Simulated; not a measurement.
# C4Sc4Si4, r2SCAN: a self-consistent calculation at fixed positions

Program: an electronic-structure code (development build), plane waves with its own PAW datasets. The cell is a known structure type with other elements put in, then strained and with its atoms displaced. It was generated, and needn't be a real material.

## Input

Lengths are in Å, energies in eV and positions fractional. Keys for the starting density, mixing and convergence are left out.

```yaml
crystal:
  lattice:
    - [6.46366, -0.155162, -0.132477]
    - [-0.096145, 3.638379, -0.138868]
    - [-0.145821, -0.246687, 7.208998]
  atoms:
    - { symbol: C, position: [0.174704, 0.237604, 0.556008] }
    - { symbol: C, position: [0.311667, 0.720353, 0.106249] }
    - { symbol: C, position: [0.627774, 0.24511, 0.927383] }
    - { symbol: C, position: [0.815608, 0.712303, 0.381025] }
    - { symbol: Sc, position: [0.535803, 0.247937, 0.330487] }
    - { symbol: Sc, position: [0.940951, 0.769932, 0.811143] }
    - { symbol: Sc, position: [0.044711, 0.198853, 0.24289] }
    - { symbol: Sc, position: [0.473808, 0.843805, 0.72527] }
    - { symbol: Si, position: [0.809291, 0.260127, 0.616878] }
    - { symbol: Si, position: [0.702521, 0.68842, 0.099857] }
    - { symbol: Si, position: [0.258867, 0.249086, 0.869277] }
    - { symbol: Si, position: [0.19706, 0.6813, 0.388307] }
kpoints:
  mp_grid: { grid: [3, 5, 3], shift: [0.0, 0.0, 0.0] }
magnetization:
  spin_polarized: false
scf:
  occupations: { method: fermi_dirac }
  lower_state_search: "off"
hamiltonian:
  pseudopotentials: { kind: paw }
  xc: r2scan
basis:
  ecutwfc: 500
```

## Result

- Free energy: -12116.4824 eV per cell, -1009.7069 eV per atom (its zero depends on the PAW datasets)
- Energy extrapolated to zero smearing: -12116.3861 eV per cell
- Valence electrons: 76
- k-points at the start of the run: 23
- Spin: not polarised

Electrons near each atom are the smooth valence density's integral over a sphere (radii in Å: C 1.06, Sc 1.40, Si 1.40). The spheres may overlap, only waves up to 11 Å⁻¹ are summed, and the values aren't ionic charges.

| Atom | Electrons |
|---|---|
| C 1 | 3.55 |
| C 2 | 3.40 |
| C 3 | 3.58 |
| C 4 | 3.51 |
| Sc 5 | 9.64 |
| Sc 6 | 9.85 |
| Sc 7 | 9.99 |
| Sc 8 | 9.87 |
| Si 9 | 3.51 |
| Si 10 | 3.61 |
| Si 11 | 3.46 |
| Si 12 | 3.88 |

Long-wave Fourier components of the smooth valence density, as its integral over the cell times exp(-iG·r), in electrons:

| h k l | d, Å | Re | Im |
|---|---|---|---|
| 0 0 1 | 7.189 | -2.15 | -0.90 |
| 1 0 0 | 6.453 | -0.36 | 0.57 |
| 1 0 -1 | 4.910 | 3.53 | 2.98 |
| 1 0 1 | 4.701 | -0.48 | -1.25 |
| 0 1 0 | 3.628 | 5.21 | -1.36 |
| 0 0 2 | 3.595 | -18.0 | 9.00 |
| 0 1 -1 | 3.340 | 15.5 | 1.25 |
| 1 -1 0 | 3.236 | 1.16 | -2.61 |
| 2 0 0 | 3.226 | 13.7 | -1.22 |
| 1 0 -2 | 3.200 | 4.34 | -0.53 |
| 0 1 1 | 3.147 | -15.3 | 8.62 |
| 1 1 0 | 3.094 | -3.26 | 0.24 |
| 1 0 2 | 3.084 | -7.55 | 0.16 |
| 1 -1 1 | 3.001 | -0.15 | -4.23 |

This state isn't known to be the ground state.
